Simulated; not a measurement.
# Zr4O4S4, PBE: a self-consistent calculation at fixed positions

Program: an electronic-structure code (development build), plane waves with its own PAW datasets. The cell matches entry 9009070 of the Crystallography Open Database, at 1.039 times its volume per atom.

## Input

Lengths are in Å, energies in eV and positions fractional. Keys for the starting density, mixing and convergence are left out.

```yaml
crystal:
  lattice:
    - [5.76851122, 0.0, 0.0]
    - [0.0, 5.76851122, 0.0]
    - [0.0, 0.0, 5.76851122]
  atoms:
    - { symbol: Zr, position: [0.307, 0.307, 0.307] }
    - { symbol: Zr, position: [0.193, 0.693, 0.807] }
    - { symbol: Zr, position: [0.807, 0.193, 0.693] }
    - { symbol: Zr, position: [0.693, 0.807, 0.193] }
    - { symbol: O, position: [0.928, 0.928, 0.928] }
    - { symbol: O, position: [0.572, 0.072, 0.428] }
    - { symbol: O, position: [0.428, 0.572, 0.072] }
    - { symbol: O, position: [0.072, 0.428, 0.572] }
    - { symbol: S, position: [0.572, 0.572, 0.572] }
    - { symbol: S, position: [0.928, 0.428, 0.072] }
    - { symbol: S, position: [0.072, 0.928, 0.428] }
    - { symbol: S, position: [0.428, 0.072, 0.928] }
kpoints:
  mp_grid: { grid: [3, 3, 3], shift: [0.0, 0.0, 0.0] }
magnetization:
  spin_polarized: false
scf:
  occupations: { method: fermi_dirac }
hamiltonian:
  pseudopotentials: { kind: paw }
  xc: pbe
basis:
  ecutwfc: 420
```

## Result

- Free energy: -22632.8485 eV per cell, -1886.0707 eV per atom (its zero depends on the PAW datasets)
- Energy extrapolated to zero smearing: -22632.8485 eV per cell
- Valence electrons: 96
- k-points at the start of the run: 4
- Spin: not polarised

Electrons near each atom are the smooth valence density's integral over a sphere (radii in Å: Zr 1.40, O 0.95, S 1.32). The spheres may overlap, only waves up to 11 Å⁻¹ are summed, and the values aren't ionic charges.

| Atom | Electrons |
|---|---|
| Zr 1 | 10.01 |
| Zr 2 | 10.01 |
| Zr 3 | 10.01 |
| Zr 4 | 10.01 |
| O 5 | 5.71 |
| O 6 | 5.71 |
| O 7 | 5.71 |
| O 8 | 5.71 |
| S 9 | 5.48 |
| S 10 | 5.48 |
| S 11 | 5.48 |
| S 12 | 5.48 |

Long-wave Fourier components of the smooth valence density, as its integral over the cell times exp(-iG·r), in electrons:

| h k l | d, Å | Re | Im |
|---|---|---|---|
| 0 1 1 | 4.079 | 0.00 | 12.1 |
| 0 1 -1 | 4.079 | 0.00 | 12.1 |
| 1 0 1 | 4.079 | 0.00 | 12.1 |
| 1 0 -1 | 4.079 | 0.00 | -12.1 |
| 1 1 0 | 4.079 | 0.00 | 12.1 |
| 1 -1 0 | 4.079 | 0.00 | 12.1 |
| 1 1 1 | 3.330 | 3.55 | 18.7 |
| 1 1 -1 | 3.330 | 3.55 | -18.7 |
| 1 -1 1 | 3.330 | 3.55 | -18.7 |
| 1 -1 -1 | 3.330 | 3.55 | 18.7 |
| 0 0 2 | 2.884 | 0.36 | 0.00 |
| 0 2 0 | 2.884 | 0.36 | 0.00 |
| 2 0 0 | 2.884 | 0.36 | 0.00 |
| 0 1 2 | 2.580 | 0.00 | 12.5 |

This state isn't known to be the ground state.
